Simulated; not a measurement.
# Ga3Dy, PBE: a self-consistent calculation at fixed positions

Program: an electronic-structure code (development build), plane waves with its own PAW datasets. The cell matches entry 1524226 of the Crystallography Open Database, at 0.997 times its volume per atom.

## Input

Lengths are in Å, energies in eV and positions fractional. Keys for the starting density, mixing and convergence are left out.

```yaml
crystal:
  lattice:
    - [4.266355, 0.0, 0.0]
    - [0.0, 4.266355, 0.0]
    - [0.0, 0.0, 4.266355]
  atoms:
    - { symbol: Ga, position: [0.0, 0.5, 0.5] }
    - { symbol: Ga, position: [0.5, 0.0, 0.5] }
    - { symbol: Ga, position: [0.5, 0.5, 0.0] }
    - { symbol: Dy, position: [0.0, 0.0, 0.0] }
kpoints:
  mp_grid: { grid: [4, 4, 4], shift: [0.5, 0.5, 0.5] }
magnetization:
  spin_polarized: false
scf:
  occupations: { method: fermi_dirac }
  lower_state_search: "off"
hamiltonian:
  pseudopotentials: { kind: paw }
  xc: pbe
basis:
  ecutwfc: 420
```

## Result

- Free energy: -21952.9935 eV per cell, -5488.2484 eV per atom (its zero depends on the PAW datasets)
- Energy extrapolated to zero smearing: -21952.6324 eV per cell
- Valence electrons: 59
- k-points at the start of the run: 4
- Spin: not polarised

Electrons near each atom are the smooth valence density's integral over a sphere (radii in Å: Ga 1.40, Dy 1.40). The spheres may overlap, only waves up to 11 Å⁻¹ are summed, and the values aren't ionic charges.

| Atom | Electrons |
|---|---|
| Ga 1 | 11.87 |
| Ga 2 | 11.87 |
| Ga 3 | 11.87 |
| Dy 4 | 17.93 |

Long-wave Fourier components of the smooth valence density, as its integral over the cell times exp(-iG·r), in electrons:

| h k l | d, Å | Re | Im |
|---|---|---|---|
| 0 0 1 | 4.266 | 4.92 | 0.00 |
| 0 1 0 | 4.266 | 4.92 | 0.00 |
| 1 0 0 | 4.266 | 4.92 | 0.00 |
| 0 1 1 | 3.017 | 3.55 | 0.00 |
| 0 1 -1 | 3.017 | 3.55 | 0.00 |
| 1 0 1 | 3.017 | 3.55 | 0.00 |
| 1 0 -1 | 3.017 | 3.55 | 0.00 |
| 1 1 0 | 3.017 | 3.55 | 0.00 |
| 1 -1 0 | 3.017 | 3.55 | 0.00 |
| 1 1 1 | 2.463 | 34.8 | 0.00 |
| 1 1 -1 | 2.463 | 34.8 | 0.00 |
| 1 -1 1 | 2.463 | 34.8 | 0.00 |
| 1 -1 -1 | 2.463 | 34.8 | 0.00 |
| 0 0 2 | 2.133 | 31.1 | 0.00 |

This state isn't known to be the ground state.
